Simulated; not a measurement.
# F6AgNi, revPBE +U with spin-orbit coupling: a self-consistent calculation at fixed positions

Program: an electronic-structure code (development build), plane waves with its own PAW datasets. The cell is a known structure type with other elements put in, then strained and with its atoms displaced. It was generated, and needn't be a real material.

## Input

Lengths are in Å, energies in eV and positions fractional. Keys for the starting density, mixing and convergence are left out.

```yaml
crystal:
  lattice:
    - [5.108354, 0.078247, 0.01229]
    - [-2.486413, 4.317078, -0.010015]
    - [-0.033722, -2.908295, 4.895575]
  atoms:
    - { symbol: F, position: [0.194526, 0.874072, 0.766039] }
    - { symbol: F, position: [0.809075, 0.036804, 0.715577] }
    - { symbol: F, position: [0.643509, 0.537205, 0.778836] }
    - { symbol: F, position: [0.761816, 0.094587, 0.243801] }
    - { symbol: F, position: [0.157443, 0.895872, 0.247825] }
    - { symbol: F, position: [0.378993, 0.437039, 0.230489] }
    - { symbol: Ag, position: [0.024887, 0.037875, 0.016533] }
    - { symbol: Ni, position: [0.515267, 0.000509, 0.488848], spin: 2, spin_axis: [-0.00592, -0.51073, 0.85972] }
kpoints:
  mp_grid: { grid: [4, 5, 4], shift: [0.5, 0.0, 0.0] }
magnetization:
  noncollinear: true
  spin_orbit: true
scf:
  occupations: { method: fermi_dirac, width: 0.0549 }
hamiltonian:
  pseudopotentials: { kind: paw_fr }
  xc: revpbe
  hubbard:
    projectors: all-electron-ortho-atomic
    sites: [{ species: Ni, l: d, u: 2.62, j: 0.55 }]
basis:
  ecutwfc: 420
```

## Result

- Free energy: -18292.0757 eV per cell, -2286.5095 eV per atom (its zero depends on the PAW datasets)
- Energy extrapolated to zero smearing: -18292.0745 eV per cell
- Valence electrons: 79
- k-points at the start of the run: 80
- Spin: spinor wavefunctions
- Total spin moment of the cell: about (-0.4, 0.2, 0.9) μB

Electrons near each atom are the smooth valence density's integral over a sphere (radii in Å: F 0.96, Ag 1.40, Ni 1.38). The spheres may overlap, only waves up to 11 Å⁻¹ are summed, and the values aren't ionic charges. The spin moments are the program's own, under a smooth weight round each atom that overlaps its neighbours', so an atom can show some of a neighbour's spin and they needn't add up to the total.

| Atom | Electrons | Spin moment (x, y, z), μB |
|---|---|---|
| F 1 | 6.74 | 0.01, 0.00, -0.01 |
| F 2 | 6.73 | 0.03, -0.01, -0.03 |
| F 3 | 6.65 | -0.01, 0.00, 0.01 |
| F 4 | 6.73 | -0.02, 0.01, 0.05 |
| F 5 | 6.70 | 0.07, -0.03, -0.10 |
| F 6 | 6.79 | 0.01, 0.00, -0.02 |
| Ag 7 | 19.41 | 0.18, -0.07, -0.29 |
| Ni 8 | 17.36 | -0.72, 0.27, 1.34 |

Eigenvalues of the Hubbard occupation matrices (spin and orbital together):

- Ni 8 3d: 0.10 0.18 0.94 0.98 0.99 0.99 0.99 1.00 1.00 1.00

Long-wave Fourier components of the smooth valence density, as its integral over the cell times exp(-iG·r), in electrons:

| h k l | d, Å | Re | Im |
|---|---|---|---|
| 0 0 1 | 4.893 | 1.52 | -2.90 |
| 1 0 0 | 4.276 | -0.42 | 0.78 |
| 0 1 -1 | 4.177 | 3.67 | -0.08 |
| 1 -1 0 | 4.162 | 5.06 | 0.68 |
| 1 0 -1 | 3.809 | 34.7 | -5.50 |
| 1 -1 1 | 3.748 | 33.9 | -1.97 |
| 0 1 0 | 3.742 | 36.5 | -1.10 |
| 1 0 1 | 2.840 | 16.4 | -3.59 |
| 0 1 -2 | 2.809 | 19.5 | -1.72 |
| 1 -1 -1 | 2.797 | 21.1 | -2.45 |
| 1 1 -1 | 2.558 | 14.1 | -5.97 |
| 2 -1 0 | 2.553 | 2.83 | -4.36 |
| 1 -2 1 | 2.491 | 14.1 | 4.35 |
| 1 0 -2 | 2.450 | -2.25 | 3.36 |

This state isn't known to be the ground state.
